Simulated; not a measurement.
# Cs2Yb2Si2S8, PBE: a self-consistent calculation at fixed positions

Program: an electronic-structure code (development build), plane waves with its own PAW datasets. The cell is a known structure type with other elements put in, then strained and with its atoms displaced. It was generated, and needn't be a real material.

## Input

Lengths are in Å, energies in eV and positions fractional. Keys for the starting density, mixing and convergence are left out.

```yaml
crystal:
  lattice:
    - [6.603165, 0.01129, 0.041834]
    - [0.011721, 6.890675, 0.032372]
    - [-2.728126, 0.035467, 8.401474]
  atoms:
    - { symbol: Cs, position: [0.274595, 0.17838, 0.056113] }
    - { symbol: Cs, position: [0.732257, 0.68177, 0.937445] }
    - { symbol: Yb, position: [0.225917, 0.165934, 0.549502] }
    - { symbol: Yb, position: [0.775259, 0.665465, 0.461555] }
    - { symbol: Si, position: [0.217025, 0.709468, 0.329965] }
    - { symbol: Si, position: [0.772512, 0.18969, 0.676167] }
    - { symbol: S, position: [0.008158, 0.433839, 0.302647] }
    - { symbol: S, position: [0.98083, 0.933285, 0.697112] }
    - { symbol: S, position: [0.983623, 0.934022, 0.278966] }
    - { symbol: S, position: [0.044652, 0.438209, 0.72342] }
    - { symbol: S, position: [0.572863, 0.194739, 0.823595] }
    - { symbol: S, position: [0.419452, 0.696663, 0.175543] }
    - { symbol: S, position: [0.431919, 0.767522, 0.570092] }
    - { symbol: S, position: [0.577371, 0.267662, 0.433844] }
kpoints:
  mp_grid: { grid: [3, 3, 2], shift: [0.0, 0.5, 0.0] }
magnetization:
  spin_polarized: false
scf:
  occupations: { method: fermi_dirac }
  lower_state_search: "off"
hamiltonian:
  pseudopotentials: { kind: paw }
  xc: pbe
basis:
  ecutwfc: 420
```

## Result

- Free energy: -47436.7853 eV per cell, -3388.3418 eV per atom (its zero depends on the PAW datasets)
- Energy extrapolated to zero smearing: -47436.5042 eV per cell
- Valence electrons: 122
- k-points at the start of the run: 10
- Spin: not polarised

Electrons near each atom are the smooth valence density's integral over a sphere (radii in Å: Cs 1.40, Yb 1.40, Si 1.40, S 1.32). The spheres may overlap, only waves up to 11 Å⁻¹ are summed, and the values aren't ionic charges.

| Atom | Electrons |
|---|---|
| Cs 1 | 6.71 |
| Cs 2 | 6.70 |
| Yb 3 | 21.87 |
| Yb 4 | 21.87 |
| Si 5 | 3.78 |
| Si 6 | 3.70 |
| S 7 | 5.29 |
| S 8 | 5.38 |
| S 9 | 5.40 |
| S 10 | 5.25 |
| S 11 | 5.41 |
| S 12 | 5.34 |
| S 13 | 5.36 |
| S 14 | 5.33 |

Long-wave Fourier components of the smooth valence density, as its integral over the cell times exp(-iG·r), in electrons:

| h k l | d, Å | Re | Im |
|---|---|---|---|
| 0 0 1 | 8.418 | -42.6 | 1.98 |
| 0 1 0 | 6.890 | 0.40 | 0.32 |
| 1 0 0 | 6.293 | 7.73 | -0.46 |
| 1 0 -1 | 5.984 | -9.67 | -0.36 |
| 0 1 1 | 5.357 | 14.3 | 7.61 |
| 0 1 -1 | 5.308 | -13.8 | -8.43 |
| 1 1 0 | 4.661 | -33.1 | -19.4 |
| 1 -1 0 | 4.633 | 32.6 | -20.5 |
| 1 -1 -1 | 4.520 | -20.4 | 14.2 |
| 1 1 -1 | 4.516 | 21.1 | 18.1 |
| 1 0 1 | 4.437 | -5.97 | -0.90 |
| 0 0 2 | 4.209 | 24.1 | -1.95 |
| 1 0 -2 | 4.123 | 18.6 | 1.45 |
| 1 1 1 | 3.746 | 19.1 | 11.1 |

This state isn't known to be the ground state.
